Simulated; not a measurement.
# Y3Ga3Mg3, r2SCAN0: a self-consistent calculation at fixed positions

Program: an electronic-structure code (development build), plane waves with its own PAW datasets. The cell matches entry 2216819 of the Crystallography Open Database, at 0.985 times its volume per atom.

## Input

Lengths are in Å, energies in eV and positions fractional. Keys for the starting density, mixing and convergence are left out.

```yaml
crystal:
  lattice:
    - [3.616169, 6.263386, 0.0]
    - [-3.616169, 6.263386, 0.0]
    - [0.0, 0.0, 4.398265]
  atoms:
    - { symbol: "Y", position: [0.57308, 0.42692, 0.5] }
    - { symbol: "Y", position: [0.42692, 0.0, 0.5] }
    - { symbol: "Y", position: [0.0, 0.57308, 0.5] }
    - { symbol: Ga, position: [0.3333, 0.3334, 0.0] }
    - { symbol: Ga, position: [0.6667, 0.6666, 0.0] }
    - { symbol: Ga, position: [0.0, 0.0, 0.5] }
    - { symbol: Mg, position: [0.2443, 0.7557, 0.0] }
    - { symbol: Mg, position: [0.7557, 0.0, 0.0] }
    - { symbol: Mg, position: [0.0, 0.2443, 0.0] }
kpoints:
  mp_grid: { grid: [2, 2, 3], shift: [0, 0, 0] }
magnetization:
  spin_polarized: false
scf:
  occupations: { method: fermi_dirac, width: 0.0239 }
hamiltonian:
  pseudopotentials: { kind: paw }
  xc: r2scan0
basis:
  ecutwfc: 500
```

## Result

The hybrid ran on the mesh above. Its free energy and density were then corrected to a 3×3×4 mesh, by adding the change that an r2SCAN run showed between the two meshes.

- Free energy: -28729.3700 eV per cell, -3192.1522 eV per atom (its zero depends on the PAW datasets)
- Valence electrons: 102
- k-points at the start of the run: 6
- Spin: not polarised

Electrons near each atom are the smooth valence density's integral over a sphere (radii in Å: Y 1.40, Ga 1.40, Mg 1.40). The spheres may overlap, only waves up to 11 Å⁻¹ are summed, and the values aren't ionic charges.

| Atom | Electrons |
|---|---|
| Y 1 | 8.77 |
| Y 2 | 8.78 |
| Y 3 | 8.77 |
| Ga 4 | 12.19 |
| Ga 5 | 12.19 |
| Ga 6 | 12.14 |
| Mg 7 | 9.00 |
| Mg 8 | 9.00 |
| Mg 9 | 9.00 |

Long-wave Fourier components of the smooth valence density, as its integral over the cell times exp(-iG·r), in electrons:

| h k l | d, Å | Re | Im |
|---|---|---|---|
| 0 1 0 | 6.263 | 2.51 | 0.00 |
| 1 0 0 | 6.263 | 2.50 | -0.01 |
| 1 1 0 | 6.263 | 2.50 | -0.01 |
| 0 0 1 | 4.398 | 13.5 | 0.00 |
| 1 2 0 | 3.616 | 15.8 | 4.25 |
| 1 -1 0 | 3.616 | 15.8 | 4.25 |
| 2 1 0 | 3.616 | 15.8 | -4.24 |
| 0 1 1 | 3.599 | -6.91 | 0.00 |
| 0 1 -1 | 3.599 | -6.91 | 0.00 |
| 1 0 1 | 3.599 | -6.89 | 0.00 |
| 1 0 -1 | 3.599 | -6.89 | 0.00 |
| 1 1 1 | 3.599 | -6.89 | 0.00 |
| 1 1 -1 | 3.599 | -6.89 | 0.00 |
| 0 2 0 | 3.132 | 4.71 | 0.00 |

This state isn't known to be the ground state.
